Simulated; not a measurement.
# Cs2P2Mn2, a composed functional: a self-consistent calculation at fixed positions

Program: an electronic-structure code (development build), plane waves with its own PAW datasets. The cell is a known structure type with other elements put in, at an estimated volume. It was generated, and needn't be a real material.

## Input

Lengths are in Å, energies in eV and positions fractional. Keys for the starting density, mixing and convergence are left out.

```yaml
crystal:
  lattice:
    - [4.383767, 0.0, 0.0]
    - [0.0, 4.383767, 0.0]
    - [0.0, 0.0, 7.884612]
  atoms:
    - { symbol: Cs, position: [0.0, 0.5, 0.644] }
    - { symbol: Cs, position: [0.5, 0.0, 0.356] }
    - { symbol: P, position: [0.0, 0.5, 0.182] }
    - { symbol: P, position: [0.5, 0.0, 0.818] }
    - { symbol: Mn, position: [0.0, 0.0, 0.0] }
    - { symbol: Mn, position: [0.5, 0.5, 0.0] }
kpoints:
  mp_grid: { grid: [3, 3, 1], shift: [0, 0, 0] }
magnetization:
  spin_polarized: false
scf:
  occupations: { method: fermi_dirac }
hamiltonian:
  pseudopotentials: { kind: paw }
  xc: { preset: r2scan0, exx: 0.12 }
total_charge: -1
basis:
  ecutwfc: 500
```

## Result

The hybrid ran on the mesh above. Its free energy and density were then corrected to a 4×4×3 mesh, by adding the change that an r2SCAN run showed between the two meshes.

- Free energy: -20683.0499 eV per cell, -3447.1750 eV per atom (its zero depends on the PAW datasets)
- Valence electrons: 59
- k-points at the start of the run: 3
- Spin: not polarised

Electrons near each atom are the smooth valence density's integral over a sphere (radii in Å: Cs 1.40, P 1.39, Mn 1.40). The spheres may overlap, only waves up to 11 Å⁻¹ are summed, and the values aren't ionic charges.

| Atom | Electrons |
|---|---|
| Cs 1 | 6.79 |
| Cs 2 | 6.79 |
| P 3 | 4.51 |
| P 4 | 4.51 |
| Mn 5 | 14.22 |
| Mn 6 | 14.22 |

Long-wave Fourier components of the smooth valence density, as its integral over the cell times exp(-iG·r), in electrons:

| h k l | d, Å | Re | Im |
|---|---|---|---|
| 0 0 1 | 7.885 | 22.8 | 0.00 |
| 0 0 2 | 3.942 | 17.8 | 0.00 |
| 0 1 1 | 3.831 | 0.00 | -1.82 |
| 0 1 -1 | 3.831 | 0.00 | 1.82 |
| 1 0 1 | 3.831 | 0.00 | 1.82 |
| 1 0 -1 | 3.831 | 0.00 | -1.82 |
| 1 1 0 | 3.100 | 10.8 | 0.00 |
| 1 -1 0 | 3.100 | 10.8 | 0.00 |
| 0 1 2 | 2.931 | 0.00 | 7.87 |
| 0 1 -2 | 2.931 | 0.00 | -7.87 |
| 1 0 2 | 2.931 | 0.00 | -7.87 |
| 1 0 -2 | 2.931 | 0.00 | 7.87 |
| 1 1 1 | 2.885 | 22.5 | 0.00 |
| 1 1 -1 | 2.885 | 22.5 | 0.00 |

This state isn't known to be the ground state.
